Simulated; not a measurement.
# Pt4Zr4Ge4, PBE: a self-consistent calculation at fixed positions

Program: an electronic-structure code (development build), plane waves with its own PAW datasets. The cell is a known structure type with other elements put in, at an estimated volume. It was generated, and needn't be a real material.

## Input

Lengths are in Å, energies in eV and positions fractional. Keys for the starting density, mixing and convergence are left out.

```yaml
crystal:
  lattice:
    - [6.749627, 0.0, 0.0]
    - [0.0, 3.991969, 0.0]
    - [0.0, 0.0, 7.713932]
  atoms:
    - { symbol: Pt, position: [0.14563, 0.25, 0.0638] }
    - { symbol: Pt, position: [0.35437, 0.75, 0.5638] }
    - { symbol: Pt, position: [0.64563, 0.25, 0.4362] }
    - { symbol: Pt, position: [0.85437, 0.75, 0.9362] }
    - { symbol: Zr, position: [0.02422, 0.25, 0.67823] }
    - { symbol: Zr, position: [0.47578, 0.75, 0.17823] }
    - { symbol: Zr, position: [0.52422, 0.25, 0.82177] }
    - { symbol: Zr, position: [0.97578, 0.75, 0.32177] }
    - { symbol: Ge, position: [0.26297, 0.25, 0.37804] }
    - { symbol: Ge, position: [0.23703, 0.75, 0.87804] }
    - { symbol: Ge, position: [0.76297, 0.25, 0.12196] }
    - { symbol: Ge, position: [0.73703, 0.75, 0.62196] }
kpoints:
  mp_grid: { grid: [3, 5, 3], shift: [0.0, 0.0, 0.5] }
magnetization:
  spin_polarized: false
scf:
  occupations: { method: fermi_dirac }
  lower_state_search: "off"
hamiltonian:
  pseudopotentials: { kind: paw }
  xc: pbe
basis:
  ecutwfc: 420
```

## Result

- Free energy: -84019.2337 eV per cell, -7001.6028 eV per atom (its zero depends on the PAW datasets)
- Energy extrapolated to zero smearing: -84019.1832 eV per cell
- Valence electrons: 176
- k-points at the start of the run: 12
- Spin: not polarised

Electrons near each atom are the smooth valence density's integral over a sphere (radii in Å: Pt 1.40, Zr 1.40, Ge 1.40). The spheres may overlap, only waves up to 11 Å⁻¹ are summed, and the values aren't ionic charges.

| Atom | Electrons |
|---|---|
| Pt 1 | 17.18 |
| Pt 2 | 17.18 |
| Pt 3 | 17.18 |
| Pt 4 | 17.18 |
| Zr 5 | 9.96 |
| Zr 6 | 9.96 |
| Zr 7 | 9.96 |
| Zr 8 | 9.96 |
| Ge 9 | 13.43 |
| Ge 10 | 13.43 |
| Ge 11 | 13.43 |
| Ge 12 | 13.43 |

Long-wave Fourier components of the smooth valence density, as its integral over the cell times exp(-iG·r), in electrons:

| h k l | d, Å | Re | Im |
|---|---|---|---|
| 1 0 1 | 5.080 | 20.6 | 0.00 |
| 1 0 -1 | 5.080 | 20.6 | 0.00 |
| 0 0 2 | 3.857 | 19.5 | 0.00 |
| 0 1 1 | 3.545 | -23.5 | 0.00 |
| 0 1 -1 | 3.545 | 23.5 | 0.00 |
| 2 0 0 | 3.375 | -27.4 | 0.00 |
| 1 0 2 | 3.349 | 10.6 | 0.00 |
| 1 0 -2 | 3.349 | -10.6 | 0.00 |
| 1 1 1 | 3.139 | -2.88 | 0.00 |
| 1 1 -1 | 3.139 | -2.88 | 0.00 |
| 1 -1 1 | 3.139 | 2.88 | 0.00 |
| 1 -1 -1 | 3.139 | 2.88 | 0.00 |
| 2 0 1 | 3.092 | -5.89 | 0.00 |
| 2 0 -1 | 3.092 | 5.89 | 0.00 |

This state isn't known to be the ground state.
